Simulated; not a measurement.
# PrO2, PBE +U with spin-orbit coupling: a self-consistent calculation at fixed positions

Program: an electronic-structure code (development build), plane waves with its own PAW datasets. The cell is a known structure type with other elements put in, at an estimated volume. It was generated, and needn't be a real material.

## Input

Lengths are in Å, energies in eV and positions fractional. Keys for the starting density, mixing and convergence are left out.

```yaml
crystal:
  lattice:
    - [0.0, 2.71649929, 2.71649929]
    - [2.71649929, 0.0, 2.71649929]
    - [2.71649929, 2.71649929, 0.0]
  atoms:
    - { symbol: Pr, position: [0.0, 0.0, 0.0] }
    - { symbol: O, position: [0.25, 0.25, 0.25] }
    - { symbol: O, position: [0.75, 0.75, 0.75] }
kpoints:
  mp_grid: { grid: [6, 6, 6], shift: [0.0, 0.0, 0.0] }
magnetization:
  noncollinear: true
  spin_orbit: true
scf:
  occupations: { method: fermi_dirac }
hamiltonian:
  pseudopotentials: { kind: paw_fr }
  xc: pbe
  hubbard:
    projectors: all-electron-ortho-atomic
    sites: [{ species: Pr, l: f, u_eff: 4.15 }]
basis:
  ecutwfc: 420
```

## Result

- Free energy: -8077.8505 eV per cell, -2692.6168 eV per atom (its zero depends on the PAW datasets)
- Energy extrapolated to zero smearing: -8077.8095 eV per cell
- Valence electrons: 25
- k-points at the start of the run: 112 (the crystal's symmetry wasn't imposed)
- Spin: spinor wavefunctions, with every site's spin moment under 0.01 μB

Electrons near each atom are the smooth valence density's integral over a sphere (radii in Å: Pr 1.40, O 0.95). The spheres may overlap, only waves up to 11 Å⁻¹ are summed, and the values aren't ionic charges.

| Atom | Electrons |
|---|---|
| Pr 1 | 10.46 |
| O 2 | 5.68 |
| O 3 | 5.68 |

Eigenvalues of the Hubbard occupation matrices (spin and orbital together):

- Pr 1 4f: 0.03 0.03 0.03 0.03 0.03 0.03 0.04 0.04 0.05 0.05 0.13 0.13 0.70 0.70

Long-wave Fourier components of the smooth valence density, as its integral over the cell times exp(-iG·r), in electrons:

| h k l | d, Å | Re | Im |
|---|---|---|---|
| 0 0 1 | 3.137 | 5.90 | 0.00 |
| 0 1 0 | 3.137 | 5.89 | 0.00 |
| 1 0 0 | 3.137 | 5.89 | 0.00 |
| 1 1 1 | 3.137 | 5.89 | 0.00 |
| 0 1 1 | 2.716 | -3.74 | 0.00 |
| 1 0 1 | 2.716 | -3.74 | 0.00 |
| 1 1 0 | 2.716 | -3.74 | 0.00 |
| 0 1 -1 | 1.921 | 7.72 | 0.00 |
| 1 0 -1 | 1.921 | 7.72 | 0.00 |
| 1 1 2 | 1.921 | 7.72 | 0.00 |
| 1 2 1 | 1.921 | 7.71 | 0.00 |
| 1 -1 0 | 1.921 | 7.71 | 0.00 |
| 2 1 1 | 1.921 | 7.71 | 0.00 |
| 0 1 2 | 1.638 | 0.94 | 0.00 |

A later search on this cell and these settings reached a state 268 meV per atom lower, so the state above isn't the ground state. An open f shell has many self-consistent states, and a run often ends in a higher one.
